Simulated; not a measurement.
# Se2CuK, PBE0: a self-consistent calculation at fixed positions

Program: an electronic-structure code (development build), plane waves with its own PAW datasets. The cell is a known structure type with other elements put in, then strained and with its atoms displaced. It was generated, and needn't be a real material.

## Input

Lengths are in Å, energies in eV and positions fractional. Keys for the starting density, mixing and convergence are left out.

```yaml
crystal:
  lattice:
    - [0.000753, 3.88776, 0.001168]
    - [3.367227, -1.943228, -0.000442]
    - [-1.120866, 1.941391, -7.562493]
  atoms:
    - { symbol: Se, position: [0.738118, 0.721039, 0.203653] }
    - { symbol: Se, position: [0.187501, 0.244617, 0.823221] }
    - { symbol: Cu, position: [0.510954, 0.016847, 0.995049] }
    - { symbol: K, position: [0.037456, 0.486471, 0.491765] }
kpoints:
  mp_grid: { grid: [3, 3, 1], shift: [0, 0, 0] }
magnetization:
  spin_polarized: false
scf:
  occupations: { method: fermi_dirac }
hamiltonian:
  pseudopotentials: { kind: paw }
  xc: pbe0
basis:
  ecutwfc: 420
```

## Result

The hybrid ran on the mesh above. Its free energy and density were then corrected to a 5×5×3 mesh, by adding the change that a PBE run showed between the two meshes.

- Free energy: -19104.9442 eV per cell, -4776.2361 eV per atom (its zero depends on the PAW datasets)
- Valence electrons: 60
- k-points at the start of the run: 5
- Spin: not polarised

Electrons near each atom are the smooth valence density's integral over a sphere (radii in Å: Se 1.40, Cu 1.40, K 1.40). The spheres may overlap, only waves up to 11 Å⁻¹ are summed, and the values aren't ionic charges.

| Atom | Electrons |
|---|---|
| Se 1 | 14.88 |
| Se 2 | 14.90 |
| Cu 3 | 18.30 |
| K 4 | 7.89 |

Long-wave Fourier components of the smooth valence density, as its integral over the cell times exp(-iG·r), in electrons:

| h k l | d, Å | Re | Im |
|---|---|---|---|
| 0 0 1 | 7.563 | 21.1 | -0.79 |
| 0 0 2 | 3.781 | 3.94 | 4.64 |
| 1 0 0 | 3.331 | -6.21 | 0.60 |
| 0 1 0 | 3.331 | 7.91 | -2.23 |
| 1 -1 1 | 3.330 | -6.54 | -2.38 |
| 0 1 -1 | 3.228 | -1.16 | -6.05 |
| 1 0 1 | 3.228 | 1.69 | 4.86 |
| 1 -1 0 | 3.228 | 1.92 | 3.93 |
| 1 0 -1 | 2.896 | -36.3 | -2.88 |
| 0 1 1 | 2.896 | 38.2 | 0.04 |
| 1 -1 2 | 2.894 | -37.4 | 0.42 |
| 1 -1 -1 | 2.704 | 1.64 | 0.68 |
| 0 1 -2 | 2.704 | -3.05 | -5.72 |
| 1 0 2 | 2.704 | 1.85 | 0.21 |

This state isn't known to be the ground state.
